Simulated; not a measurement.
# Na4Mg2Ge2, r2SCAN: a self-consistent calculation at fixed positions

Program: an electronic-structure code (development build), plane waves with its own PAW datasets. The cell is a known structure type with other elements put in, then strained and with its atoms displaced. It was generated, and needn't be a real material.

## Input

Lengths are in Å, energies in eV and positions fractional. Keys for the starting density, mixing and convergence are left out.

```yaml
crystal:
  lattice:
    - [4.881608, 0.006377, 0.018879]
    - [-2.435281, 4.235671, 0.007316]
    - [0.03775, 0.038687, 9.757888]
  atoms:
    - { symbol: Na, position: [0.329038, 0.622601, 0.576864] }
    - { symbol: Na, position: [0.680347, 0.352145, 0.07588] }
    - { symbol: Na, position: [0.345818, 0.670843, 0.922907] }
    - { symbol: Na, position: [0.689621, 0.344214, 0.434552] }
    - { symbol: Mg, position: [0.008873, 0.043773, 0.232411] }
    - { symbol: Mg, position: [0.041657, 0.015007, 0.765579] }
    - { symbol: Ge, position: [0.366877, 0.689956, 0.233388] }
    - { symbol: Ge, position: [0.665862, 0.370818, 0.764275] }
kpoints:
  mp_grid: { grid: [4, 4, 2], shift: [0.5, 0.0, 0.0] }
magnetization:
  spin_polarized: false
scf:
  occupations: { method: fermi_dirac }
  lower_state_search: "off"
hamiltonian:
  pseudopotentials: { kind: paw }
  xc: r2scan
basis:
  ecutwfc: 500
```

## Result

- Free energy: -18414.4841 eV per cell, -2301.8105 eV per atom (its zero depends on the PAW datasets)
- Energy extrapolated to zero smearing: -18414.4733 eV per cell
- Valence electrons: 84
- k-points at the start of the run: 16
- Spin: not polarised

Electrons near each atom are the smooth valence density's integral over a sphere (radii in Å: Na 1.40, Mg 1.40, Ge 1.40). The spheres may overlap, only waves up to 11 Å⁻¹ are summed, and the values aren't ionic charges.

| Atom | Electrons |
|---|---|
| Na 1 | 8.25 |
| Na 2 | 8.30 |
| Na 3 | 8.29 |
| Na 4 | 8.23 |
| Mg 5 | 8.84 |
| Mg 6 | 8.86 |
| Ge 7 | 12.86 |
| Ge 8 | 12.89 |

Long-wave Fourier components of the smooth valence density, as its integral over the cell times exp(-iG·r), in electrons:

| h k l | d, Å | Re | Im |
|---|---|---|---|
| 0 0 1 | 9.757 | 4.37 | 0.64 |
| 0 0 2 | 4.879 | -21.8 | -1.19 |
| 0 1 0 | 4.239 | -14.1 | -0.99 |
| 1 0 0 | 4.235 | -11.5 | -0.13 |
| 1 -1 0 | 4.226 | -5.71 | 0.75 |
| 1 0 1 | 3.900 | -5.28 | 0.31 |
| 0 1 1 | 3.899 | 8.46 | -2.15 |
| 1 -1 1 | 3.881 | 12.3 | 2.16 |
| 0 1 -1 | 3.877 | -4.70 | 5.29 |
| 1 -1 -1 | 3.874 | -11.6 | -3.18 |
| 1 0 -1 | 3.870 | 4.18 | -0.76 |
| 0 0 3 | 3.252 | -11.6 | 0.12 |
| 1 0 2 | 3.215 | -12.5 | 2.55 |
| 0 1 2 | 3.212 | -11.5 | 1.03 |

This state isn't known to be the ground state.
